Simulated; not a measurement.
# GeCu2Se4Cd, PBEsol: a self-consistent calculation at fixed positions

Program: an electronic-structure code (development build), plane waves with its own PAW datasets. The cell matches entry 1531472 of the Crystallography Open Database, at 1.011 times its volume per atom.

## Input

Lengths are in Å, energies in eV and positions fractional. Keys for the starting density, mixing and convergence are left out.

```yaml
crystal:
  lattice:
    - [0.0, 5.768763, 0.0]
    - [5.768763, 0.0, 0.0]
    - [2.884381, 2.884381, -5.54642]
  atoms:
    - { symbol: Ge, position: [0.5, 0.5, 0.0] }
    - { symbol: Cu, position: [0.25, 0.75, 0.5] }
    - { symbol: Cu, position: [0.75, 0.25, 0.5] }
    - { symbol: Se, position: [0.4042, 0.4042, 0.7326] }
    - { symbol: Se, position: [0.5958, 0.1368, 0.2674] }
    - { symbol: Se, position: [0.8632, 0.8632, 0.7326] }
    - { symbol: Se, position: [0.1368, 0.5958, 0.2674] }
    - { symbol: Cd, position: [0.0, 0.0, 0.0] }
kpoints:
  mp_grid: { grid: [4, 4, 3], shift: [0.0, 0.0, 0.0] }
magnetization:
  spin_polarized: false
scf:
  occupations: { method: gaussian, width: 0.0217 }
  lower_state_search: "off"
hamiltonian:
  pseudopotentials: { kind: paw }
  xc: pbesol
basis:
  ecutwfc: 420
```

## Result

- Free energy: -47314.3814 eV per cell, -5914.2977 eV per atom (its zero depends on the PAW datasets)
- Energy extrapolated to zero smearing: -47314.3811 eV per cell
- Valence electrons: 136
- k-points at the start of the run: 17
- Spin: not polarised

Electrons near each atom are the smooth valence density's integral over a sphere (radii in Å: Ge 1.40, Cu 1.40, Se 1.40, Cd 1.40). The spheres may overlap, only waves up to 11 Å⁻¹ are summed, and the values aren't ionic charges.

| Atom | Electrons |
|---|---|
| Ge 1 | 13.06 |
| Cu 2 | 18.58 |
| Cu 3 | 18.58 |
| Se 4 | 15.12 |
| Se 5 | 15.12 |
| Se 6 | 15.12 |
| Se 7 | 15.12 |
| Cd 8 | 18.73 |

Long-wave Fourier components of the smooth valence density, as its integral over the cell times exp(-iG·r), in electrons:

| h k l | d, Å | Re | Im |
|---|---|---|---|
| 0 0 1 | 5.546 | -11.3 | 0.00 |
| 0 1 1 | 5.118 | 0.45 | 0.00 |
| 1 0 1 | 5.118 | 0.45 | 0.00 |
| 0 1 0 | 5.118 | 0.45 | 0.00 |
| 1 0 0 | 5.118 | 0.45 | 0.00 |
| 1 -1 0 | 4.079 | -4.94 | 0.00 |
| 1 1 1 | 4.079 | -4.94 | 0.00 |
| 1 -1 1 | 3.286 | 54.5 | 44.9 |
| 1 1 2 | 3.286 | 54.5 | -44.9 |
| 1 -1 -1 | 3.286 | 54.5 | -44.9 |
| 1 1 0 | 3.286 | 54.5 | 44.9 |
| 1 0 2 | 3.113 | 8.70 | 0.00 |
| 0 1 2 | 3.113 | 8.70 | 0.00 |
| 0 1 -1 | 3.113 | 8.70 | 0.00 |

This state isn't known to be the ground state.
